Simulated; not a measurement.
# Ir2P2Zn, PBE with spin-orbit coupling: a self-consistent calculation at fixed positions

Program: an electronic-structure code (development build), plane waves with its own PAW datasets. The cell is a known structure type with other elements put in, at an estimated volume. It was generated, and needn't be a real material.

## Input

Lengths are in Å, energies in eV and positions fractional. Keys for the starting density, mixing and convergence are left out.

```yaml
crystal:
  lattice:
    - [0.0, 3.347667, 0.0]
    - [3.347667, 0.0, 0.0]
    - [1.673834, 1.673834, -7.129398]
  atoms:
    - { symbol: Ir, position: [0.37347, 0.37347, 0.25306] }
    - { symbol: Ir, position: [0.62653, 0.62653, 0.74694] }
    - { symbol: P, position: [0.75, 0.25, 0.5] }
    - { symbol: P, position: [0.25, 0.75, 0.5] }
    - { symbol: Zn, position: [0.0, 0.0, 0.0] }
kpoints:
  mp_grid: { grid: [6, 6, 3], shift: [0.5, 0.5, 0.0] }
magnetization:
  noncollinear: true
  spin_orbit: true
scf:
  occupations: { method: gaussian, width: 0.0642 }
hamiltonian:
  pseudopotentials: { kind: paw_fr }
  xc: pbe
basis:
  ecutwfc: 420
```

## Result

- Free energy: -28762.7951 eV per cell, -5752.5590 eV per atom (its zero depends on the PAW datasets)
- Energy extrapolated to zero smearing: -28762.7889 eV per cell
- Valence electrons: 56
- k-points at the start of the run: 33
- Spin: spinor wavefunctions, with every site's spin moment under 0.01 μB

Electrons near each atom are the smooth valence density's integral over a sphere (radii in Å: Ir 1.40, P 1.39, Zn 1.40). The spheres may overlap, only waves up to 11 Å⁻¹ are summed, and the values aren't ionic charges.

| Atom | Electrons |
|---|---|
| Ir 1 | 15.98 |
| Ir 2 | 15.98 |
| P 3 | 5.36 |
| P 4 | 5.36 |
| Zn 5 | 11.02 |

Long-wave Fourier components of the smooth valence density, as its integral over the cell times exp(-iG·r), in electrons:

| h k l | d, Å | Re | Im |
|---|---|---|---|
| 0 0 1 | 7.129 | 2.30 | 0.00 |
| 0 0 2 | 3.565 | -9.21 | 0.00 |
| 0 1 1 | 3.259 | -6.20 | 0.00 |
| 1 0 1 | 3.259 | -6.20 | 0.00 |
| 0 1 0 | 3.259 | -6.20 | 0.00 |
| 1 0 0 | 3.259 | -6.20 | 0.00 |
| 0 1 2 | 2.737 | 21.1 | 0.00 |
| 1 0 2 | 2.737 | 21.1 | 0.00 |
| 0 1 -1 | 2.737 | 21.1 | 0.00 |
| 1 0 -1 | 2.737 | 21.1 | 0.00 |
| 0 0 3 | 2.377 | 6.80 | 0.00 |
| 1 -1 0 | 2.367 | 20.4 | 0.00 |
| 1 1 1 | 2.367 | 20.4 | 0.00 |
| 1 -1 1 | 2.247 | 8.00 | 0.00 |

This state isn't known to be the ground state.
